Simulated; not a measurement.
# Sm2V2O8, PBE: a self-consistent calculation at fixed positions

Program: an electronic-structure code (development build), plane waves with its own PAW datasets. The cell matches entry 1527826 of the Crystallography Open Database, at 1.040 times its volume per atom.

## Input

Lengths are in Å, energies in eV and positions fractional. Keys for the starting density, mixing and convergence are left out.

```yaml
crystal:
  lattice:
    - [-3.667152, 3.667152, 3.221421]
    - [3.667152, -3.667152, 3.221421]
    - [3.667152, 3.667152, -3.221421]
  atoms:
    - { symbol: Sm, position: [0.0, 0.0, 0.0] }
    - { symbol: Sm, position: [0.75, 0.25, 0.5] }
    - { symbol: V, position: [0.5, 0.5, 0.0] }
    - { symbol: V, position: [0.25, 0.75, 0.5] }
    - { symbol: O, position: [0.54, 0.35, 0.19] }
    - { symbol: O, position: [0.1, 0.41, 0.31] }
    - { symbol: O, position: [0.16, 0.35, 0.81] }
    - { symbol: O, position: [0.1, 0.79, 0.69] }
    - { symbol: O, position: [0.21, 0.9, 0.31] }
    - { symbol: O, position: [0.65, 0.46, 0.81] }
    - { symbol: O, position: [0.59, 0.9, 0.69] }
    - { symbol: O, position: [0.65, 0.84, 0.19] }
kpoints:
  mp_grid: { grid: [4, 4, 4], shift: [0.0, 0.0, 0.0] }
magnetization:
  spin_polarized: false
scf:
  occupations: { method: cold, width: 0.084 }
  lower_state_search: "off"
hamiltonian:
  pseudopotentials: { kind: paw }
  xc: pbe
total_charge: -1
basis:
  ecutwfc: 420
```

## Result

- Free energy: -26849.2875 eV per cell, -2237.4406 eV per atom (its zero depends on the PAW datasets)
- Energy extrapolated to zero smearing: -26849.2642 eV per cell
- Valence electrons: 107
- k-points at the start of the run: 13
- Spin: not polarised

Electrons near each atom are the smooth valence density's integral over a sphere (radii in Å: Sm 1.40, V 1.40, O 0.95). The spheres may overlap, only waves up to 11 Å⁻¹ are summed, and the values aren't ionic charges.

| Atom | Electrons |
|---|---|
| Sm 1 | 13.73 |
| Sm 2 | 13.73 |
| V 3 | 15.15 |
| V 4 | 15.15 |
| O 5 | 5.75 |
| O 6 | 5.75 |
| O 7 | 5.75 |
| O 8 | 5.75 |
| O 9 | 5.75 |
| O 10 | 5.75 |
| O 11 | 5.75 |
| O 12 | 5.75 |

Long-wave Fourier components of the smooth valence density, as its integral over the cell times exp(-iG·r), in electrons:

| h k l | d, Å | Re | Im |
|---|---|---|---|
| 0 1 0 | 4.840 | -1.61 | 1.61 |
| 0 1 -1 | 4.840 | -1.61 | -1.61 |
| 1 0 0 | 4.840 | -1.61 | -1.61 |
| 1 0 -1 | 4.840 | -1.61 | 1.61 |
| 1 -1 1 | 3.667 | 44.4 | 0.00 |
| 1 -1 -1 | 3.667 | 44.4 | 0.00 |
| 0 1 1 | 2.923 | -5.55 | -5.55 |
| 0 1 -2 | 2.923 | -5.55 | 5.55 |
| 1 0 1 | 2.923 | -5.55 | 5.55 |
| 1 0 -2 | 2.923 | -5.55 | -5.55 |
| 1 -2 0 | 2.923 | -5.55 | 5.55 |
| 1 -2 1 | 2.923 | -5.55 | -5.55 |
| 2 -1 0 | 2.923 | -5.55 | 5.55 |
| 2 -1 -1 | 2.923 | -5.55 | -5.55 |

A later search on this cell and these settings reached a state 12 meV per atom lower, so the state above isn't the ground state.
